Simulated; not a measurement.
# O2PdFSr2, PBEsol: a self-consistent calculation at fixed positions

Program: an electronic-structure code (development build), plane waves with its own PAW datasets. The cell is a crystal's, with a point defect. It was generated, and needn't be a real material.

## Input

Lengths are in Å, energies in eV and positions fractional. Keys for the starting density, mixing and convergence are left out.

```yaml
crystal:
  lattice:
    - [-0.017395, 3.643459, 0.040023]
    - [4.081809, -0.019587, 0.002484]
    - [2.028204, 1.739292, -6.589367]
  atoms:
    - { symbol: O, position: [0.023491, 0.540729, 0.981716] }
    - { symbol: Pd, position: [0.972701, 0.99507, 0.00537] }
    - { symbol: F, position: [0.180216, 0.150057, 0.676588] }
    - { symbol: O, position: [0.873257, 0.842768, 0.299177] }
    - { symbol: Sr, position: [0.347586, 0.353086, 0.304673] }
    - { symbol: Sr, position: [0.639271, 0.633201, 0.706882] }
kpoints:
  mp_grid: { grid: [5, 5, 3], shift: [0.0, 0.5, 0.5] }
magnetization:
  spin_polarized: false
scf:
  occupations: { method: methfessel_paxton, width: 0.1518 }
  lower_state_search: "off"
hamiltonian:
  pseudopotentials: { kind: paw }
  xc: pbesol
basis:
  ecutwfc: 420
```

## Result

- Free energy: -15817.4797 eV per cell, -2636.2466 eV per atom (its zero depends on the PAW datasets)
- Energy extrapolated to zero smearing: -15817.4803 eV per cell
- Valence electrons: 57
- k-points at the start of the run: 38
- Spin: not polarised

Electrons near each atom are the smooth valence density's integral over a sphere (radii in Å: O 0.95, Pd 1.40, F 0.96, Sr 1.40). The spheres may overlap, only waves up to 11 Å⁻¹ are summed, and the values aren't ionic charges.

| Atom | Electrons |
|---|---|
| O 1 | 5.65 |
| Pd 2 | 17.70 |
| F 3 | 6.69 |
| O 4 | 5.60 |
| Sr 5 | 8.06 |
| Sr 6 | 8.06 |

Long-wave Fourier components of the smooth valence density, as its integral over the cell times exp(-iG·r), in electrons:

| h k l | d, Å | Re | Im |
|---|---|---|---|
| 0 0 1 | 6.609 | 12.5 | 0.71 |
| 0 1 0 | 3.901 | 7.49 | 0.79 |
| 0 1 1 | 3.898 | 8.16 | 1.95 |
| 1 0 0 | 3.532 | 16.8 | -0.54 |
| 1 0 1 | 3.492 | 17.2 | 1.80 |
| 0 0 2 | 3.305 | 1.39 | -0.74 |
| 0 1 -1 | 2.996 | 6.27 | 3.34 |
| 0 1 2 | 2.992 | 6.41 | -2.12 |
| 1 0 -1 | 2.838 | 13.9 | 3.80 |
| 1 0 2 | 2.778 | 13.7 | 1.64 |
| 1 -1 0 | 2.731 | 23.9 | -0.72 |
| 1 1 1 | 2.705 | 23.8 | 2.74 |
| 1 -1 -1 | 2.538 | -0.20 | 1.69 |
| 1 1 0 | 2.519 | 1.13 | 2.90 |

This state isn't known to be the ground state.
